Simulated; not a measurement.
# TeIBi, PBE: a self-consistent calculation at fixed positions

Program: an electronic-structure code (development build), plane waves with its own PAW datasets. The cell matches entry 1523008 of the Crystallography Open Database, at 0.985 times its volume per atom.

## Input

Lengths are in Å, energies in eV and positions fractional. Keys for the starting density, mixing and convergence are left out.

```yaml
crystal:
  lattice:
    - [4.323845, 0.0, 0.0]
    - [-2.161922, 3.744563, 0.0]
    - [0.0, 0.0, 6.800156]
  atoms:
    - { symbol: Te, position: [0.6667, 0.3333, 0.4227] }
    - { symbol: I, position: [0.3333, 0.6667, 0.7214] }
    - { symbol: Bi, position: [0.0, 0.0, 0.0] }
kpoints:
  mp_grid: { grid: [5, 5, 3], shift: [0.0, 0.0, 0.0] }
magnetization:
  spin_polarized: false
scf:
  occupations: { method: fermi_dirac }
  lower_state_search: "off"
hamiltonian:
  pseudopotentials: { kind: paw }
  xc: pbe
basis:
  ecutwfc: 420
```

## Result

- Free energy: -26888.2239 eV per cell, -8962.7413 eV per atom (its zero depends on the PAW datasets)
- Energy extrapolated to zero smearing: -26888.1943 eV per cell
- Valence electrons: 48
- k-points at the start of the run: 24
- Spin: not polarised

Electrons near each atom are the smooth valence density's integral over a sphere (radii in Å: Te 1.40, I 1.40, Bi 1.40). The spheres may overlap, only waves up to 11 Å⁻¹ are summed, and the values aren't ionic charges.

| Atom | Electrons |
|---|---|
| Te 1 | 13.96 |
| I 2 | 15.00 |
| Bi 3 | 12.63 |

Long-wave Fourier components of the smooth valence density, as its integral over the cell times exp(-iG·r), in electrons:

| h k l | d, Å | Re | Im |
|---|---|---|---|
| 0 0 1 | 6.800 | -2.40 | 8.09 |
| 0 1 0 | 3.745 | -1.86 | 0.67 |
| 1 0 0 | 3.745 | -1.86 | -0.67 |
| 1 -1 0 | 3.745 | -1.87 | 0.67 |
| 0 0 2 | 3.400 | 4.30 | 4.78 |
| 0 1 1 | 3.280 | 0.67 | 3.10 |
| 0 1 -1 | 3.280 | 27.2 | 9.01 |
| 1 0 1 | 3.280 | 27.2 | -9.01 |
| 1 0 -1 | 3.280 | 0.67 | -3.10 |
| 1 -1 1 | 3.280 | 0.68 | 3.10 |
| 1 -1 -1 | 3.280 | 27.2 | 9.02 |
| 0 1 2 | 2.517 | 16.3 | -12.5 |
| 0 1 -2 | 2.517 | -0.04 | -9.06 |
| 1 0 2 | 2.517 | -0.04 | 9.06 |

This state isn't known to be the ground state.
